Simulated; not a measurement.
# F6CaPbB, r2SCAN: a self-consistent calculation at fixed positions

Program: an electronic-structure code (development build), plane waves with its own PAW datasets. The cell is a crystal's, with a point defect. It was generated, and needn't be a real material.

## Input

Lengths are in Å, energies in eV and positions fractional. Keys for the starting density, mixing and convergence are left out.

```yaml
crystal:
  lattice:
    - [0.059129, 4.076627, 4.106433]
    - [4.407555, -0.153416, 4.318978]
    - [4.273953, 4.155569, -0.019813]
  atoms:
    - { symbol: F, position: [0.750143, 0.252889, 0.241623] }
    - { symbol: F, position: [0.246466, 0.747847, 0.24969] }
    - { symbol: F, position: [0.244505, 0.75672, 0.747716] }
    - { symbol: F, position: [0.758863, 0.241299, 0.747395] }
    - { symbol: F, position: [0.245224, 0.258677, 0.745568] }
    - { symbol: F, position: [0.756105, 0.748593, 0.249875] }
    - { symbol: Ca, position: [0.49831, 0.493841, 0.503608] }
    - { symbol: Pb, position: [0.008102, 0.990339, 0.0082] }
    - { symbol: B, position: [0.690987, 0.692355, 0.798709] }
kpoints:
  mp_grid: { grid: [4, 4, 4], shift: [0.0, 0.0, 0.0] }
magnetization:
  spin_polarized: false
scf:
  occupations: { method: methfessel_paxton, width: 0.0655 }
  lower_state_search: "off"
hamiltonian:
  pseudopotentials: { kind: paw }
  xc: r2scan
basis:
  ecutwfc: 500
```

## Result

- Free energy: -18757.4379 eV per cell, -2084.1598 eV per atom (its zero depends on the PAW datasets)
- Energy extrapolated to zero smearing: -18757.4373 eV per cell
- Valence electrons: 69
- k-points at the start of the run: 36
- Spin: not polarised

Electrons near each atom are the smooth valence density's integral over a sphere (radii in Å: F 0.96, Ca 1.40, Pb 1.40, B 1.15). The spheres may overlap, only waves up to 11 Å⁻¹ are summed, and the values aren't ionic charges.

| Atom | Electrons |
|---|---|
| F 1 | 6.73 |
| F 2 | 6.77 |
| F 3 | 6.73 |
| F 4 | 6.74 |
| F 5 | 6.75 |
| F 6 | 6.75 |
| Ca 7 | 8.91 |
| Pb 8 | 12.17 |
| B 9 | 1.71 |

Long-wave Fourier components of the smooth valence density, as its integral over the cell times exp(-iG·r), in electrons:

| h k l | d, Å | Re | Im |
|---|---|---|---|
| 0 1 0 | 5.090 | 2.22 | 2.08 |
| 0 0 1 | 4.884 | 3.33 | 1.43 |
| 1 1 1 | 4.847 | 4.08 | -2.29 |
| 1 0 0 | 4.760 | 3.29 | 1.06 |
| 0 1 1 | 4.308 | 27.8 | 0.52 |
| 1 1 0 | 4.215 | 27.9 | -0.26 |
| 1 0 1 | 4.188 | 27.4 | -0.31 |
| 1 2 1 | 3.082 | 2.92 | 2.46 |
| 0 1 -1 | 3.055 | 2.90 | 1.27 |
| 1 -1 0 | 3.026 | 3.04 | -0.73 |
| 1 1 2 | 2.979 | 3.03 | -1.52 |
| 1 0 -1 | 2.948 | 2.68 | 0.89 |
| 2 1 1 | 2.893 | 2.50 | 0.68 |
| 0 2 1 | 2.644 | 1.28 | -0.48 |

This state isn't known to be the ground state.
